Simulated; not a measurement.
# K4Sb4Bi2, PBE: a self-consistent calculation at fixed positions

Program: an electronic-structure code (development build), plane waves with its own PAW datasets. The cell is a known structure type with other elements put in, then strained and with its atoms displaced. It was generated, and needn't be a real material.

## Input

Lengths are in Å, energies in eV and positions fractional. Keys for the starting density, mixing and convergence are left out.

```yaml
crystal:
  lattice:
    - [0.041812, -0.027328, 7.193603]
    - [7.427445, -3.541904, 3.653375]
    - [7.56601, 3.896369, -3.568467]
  atoms:
    - { symbol: K, position: [0.339107, 0.057758, 0.699593] }
    - { symbol: K, position: [0.693144, 0.954235, 0.328773] }
    - { symbol: K, position: [0.169012, 0.687812, 0.042968] }
    - { symbol: K, position: [0.804313, 0.343295, 0.947793] }
    - { symbol: Sb, position: [0.270025, 0.837043, 0.383423] }
    - { symbol: Sb, position: [0.705501, 0.198332, 0.604733] }
    - { symbol: Sb, position: [0.229994, 0.419504, 0.807881] }
    - { symbol: Sb, position: [0.791037, 0.59962, 0.215097] }
    - { symbol: Bi, position: [0.215, 0.521371, 0.502729] }
    - { symbol: Bi, position: [0.76599, 0.467811, 0.546862] }
kpoints:
  mp_grid: { grid: [4, 3, 3], shift: [0.5, 0.0, 0.0] }
magnetization:
  spin_polarized: false
scf:
  occupations: { method: fermi_dirac, width: 0.0933 }
  lower_state_search: "off"
hamiltonian:
  pseudopotentials: { kind: paw }
  xc: pbe
basis:
  ecutwfc: 420
```

## Result

- Free energy: -56882.3014 eV per cell, -5688.2301 eV per atom (its zero depends on the PAW datasets)
- Energy extrapolated to zero smearing: -56882.2292 eV per cell
- Valence electrons: 126
- k-points at the start of the run: 18
- Spin: not polarised

Electrons near each atom are the smooth valence density's integral over a sphere (radii in Å: K 1.40, Sb 1.40, Bi 1.40). The spheres may overlap, only waves up to 11 Å⁻¹ are summed, and the values aren't ionic charges.

| Atom | Electrons |
|---|---|
| K 1 | 7.84 |
| K 2 | 7.84 |
| K 3 | 7.82 |
| K 4 | 7.83 |
| Sb 5 | 13.11 |
| Sb 6 | 13.26 |
| Sb 7 | 13.24 |
| Sb 8 | 13.16 |
| Bi 9 | 13.05 |
| Bi 10 | 13.01 |

Long-wave Fourier components of the smooth valence density, as its integral over the cell times exp(-iG·r), in electrons:

| h k l | d, Å | Re | Im |
|---|---|---|---|
| 0 1 1 | 7.490 | 36.5 | -4.37 |
| 0 0 1 | 6.768 | -29.5 | 3.59 |
| 0 1 0 | 6.515 | -29.0 | -0.59 |
| 1 1 0 | 6.514 | 2.10 | 2.94 |
| 1 0 -1 | 6.455 | -3.13 | 1.24 |
| 1 1 -1 | 5.180 | 2.94 | -1.01 |
| 1 0 0 | 5.139 | 3.07 | 0.65 |
| 1 1 1 | 4.322 | -17.7 | 1.27 |
| 1 0 -2 | 4.311 | -17.6 | -1.01 |
| 0 1 2 | 4.235 | -25.6 | 4.11 |
| 1 2 0 | 4.211 | 13.7 | -3.93 |
| 1 -1 -1 | 4.157 | 22.7 | 3.03 |
| 1 2 1 | 4.125 | 1.67 | -3.63 |
| 1 -1 -2 | 4.079 | -5.85 | -0.99 |

This state isn't known to be the ground state.
